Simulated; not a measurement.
# Fe2F6, a composed functional: a self-consistent calculation at fixed positions

Program: an electronic-structure code (development build), plane waves with its own PAW datasets. The cell is strained, with displaced atoms. It was generated, and needn't be a real material.

## Input

Lengths are in Å, energies in eV and positions fractional. Keys for the starting density, mixing and convergence are left out.

```yaml
crystal:
  lattice:
    - [2.578374, -4.585447, 0.003909]
    - [-2.597303, 1.513689, 4.490581]
    - [-2.603683, -4.600059, 0.016175]
  atoms:
    - { symbol: Fe, position: [0.98766, 0.031855, 0.978123] }
    - { symbol: Fe, position: [0.946335, 0.461989, 0.534179] }
    - { symbol: F, position: [0.894911, 0.242164, 0.876337] }
    - { symbol: F, position: [0.06522, 0.225199, 0.254702] }
    - { symbol: F, position: [0.538761, 0.290546, 0.622632] }
    - { symbol: F, position: [0.045554, 0.771589, 0.186393] }
    - { symbol: F, position: [0.00711, 0.818936, 0.727878] }
    - { symbol: F, position: [0.477741, 0.776655, 0.300051] }
kpoints:
  mp_grid: { grid: [3, 2, 3], shift: [0, 0, 0] }
magnetization:
  spin_polarized: false
scf:
  occupations: { method: fermi_dirac }
hamiltonian:
  pseudopotentials: { kind: paw }
  xc: { preset: r2scan0, exx: 0.085 }
basis:
  ecutwfc: 500
```

## Result

The hybrid ran on the mesh above. Its free energy and density were then corrected to a 5×4×4 mesh, by adding the change that an r2SCAN run showed between the two meshes.

- Free energy: -13823.0987 eV per cell, -1727.8873 eV per atom (its zero depends on the PAW datasets)
- Valence electrons: 74
- k-points at the start of the run: 10
- Spin: not polarised

Electrons near each atom are the smooth valence density's integral over a sphere (radii in Å: Fe 1.40, F 0.96). The spheres may overlap, only waves up to 11 Å⁻¹ are summed, and the values aren't ionic charges.

| Atom | Electrons |
|---|---|
| Fe 1 | 17.32 |
| Fe 2 | 16.24 |
| F 3 | 6.84 |
| F 4 | 6.73 |
| F 5 | 6.82 |
| F 6 | 6.69 |
| F 7 | 6.76 |
| F 8 | 6.72 |

Long-wave Fourier components of the smooth valence density, as its integral over the cell times exp(-iG·r), in electrons:

| h k l | d, Å | Re | Im |
|---|---|---|---|
| 0 1 0 | 4.488 | 4.40 | -5.98 |
| 1 0 1 | 4.353 | 2.46 | 2.50 |
| 0 0 1 | 4.280 | -0.46 | 1.30 |
| 1 -1 0 | 4.273 | -1.06 | 0.38 |
| 1 -1 1 | 3.786 | 32.2 | 7.10 |
| 0 1 1 | 3.766 | 33.6 | -1.60 |
| 1 0 0 | 3.739 | 34.0 | 4.93 |
| 1 1 1 | 2.720 | 11.1 | 6.82 |
| 1 -2 0 | 2.698 | 12.4 | 4.00 |
| 0 1 -1 | 2.692 | 13.2 | 1.87 |
| 1 0 2 | 2.643 | 8.74 | 7.90 |
| 2 -1 1 | 2.630 | 7.58 | -0.23 |
| 1 -1 -1 | 2.591 | 8.20 | 8.85 |
| 0 2 1 | 2.320 | -3.85 | -3.73 |

This state isn't known to be the ground state.
